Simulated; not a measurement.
# PrC2Si2, PBE: a self-consistent calculation at fixed positions

Program: an electronic-structure code (development build), plane waves with its own PAW datasets. The cell is a known structure type with other elements put in, then strained and with its atoms displaced. It was generated, and needn't be a real material.

## Input

Lengths are in Å, energies in eV and positions fractional. Keys for the starting density, mixing and convergence are left out.

```yaml
crystal:
  lattice:
    - [-0.006343, 3.834895, -0.002699]
    - [3.841278, -0.006343, 0.005532]
    - [1.910491, 1.91768, -4.860882]
  atoms:
    - { symbol: Pr, position: [0.005828, 0.009489, 0.001589] }
    - { symbol: C, position: [0.740565, 0.236455, 0.509818] }
    - { symbol: C, position: [0.27055, 0.74047, 0.493684] }
    - { symbol: Si, position: [0.392036, 0.394093, 0.241834] }
    - { symbol: Si, position: [0.626324, 0.621009, 0.736568] }
kpoints:
  mp_grid: { grid: [5, 5, 4], shift: [0.5, 0.0, 0.5] }
magnetization:
  spin_polarized: false
scf:
  occupations: { method: fermi_dirac }
  lower_state_search: "off"
hamiltonian:
  pseudopotentials: { kind: paw }
  xc: pbe
basis:
  ecutwfc: 420
```

## Result

- Free energy: -8703.5105 eV per cell, -1740.7021 eV per atom (its zero depends on the PAW datasets)
- Energy extrapolated to zero smearing: -8703.3292 eV per cell
- Valence electrons: 29
- k-points at the start of the run: 50
- Spin: not polarised

Electrons near each atom are the smooth valence density's integral over a sphere (radii in Å: Pr 1.40, C 1.06, Si 1.40). The spheres may overlap, only waves up to 11 Å⁻¹ are summed, and the values aren't ionic charges.

| Atom | Electrons |
|---|---|
| Pr 1 | 10.55 |
| C 2 | 3.46 |
| C 3 | 3.46 |
| Si 4 | 3.50 |
| Si 5 | 3.57 |

Long-wave Fourier components of the smooth valence density, as its integral over the cell times exp(-iG·r), in electrons:

| h k l | d, Å | Re | Im |
|---|---|---|---|
| 0 0 1 | 4.862 | 2.62 | -0.03 |
| 0 1 0 | 3.576 | 4.57 | -0.31 |
| 1 0 1 | 3.569 | 5.05 | -0.35 |
| 0 1 1 | 3.569 | 5.06 | -0.53 |
| 1 0 0 | 3.566 | 4.05 | -0.10 |
| 1 -1 0 | 2.718 | 2.14 | 0.55 |
| 1 1 1 | 2.709 | 2.03 | -0.67 |
| 0 1 -1 | 2.481 | 4.38 | -0.30 |
| 1 0 2 | 2.477 | 4.75 | -0.17 |
| 1 0 -1 | 2.474 | 5.12 | -0.20 |
| 0 1 2 | 2.474 | 4.39 | -0.27 |
| 0 0 2 | 2.431 | 6.53 | -0.30 |
| 1 -1 1 | 2.376 | 7.06 | -0.34 |
| 1 -1 -1 | 2.370 | 6.96 | -0.21 |

This state isn't known to be the ground state.
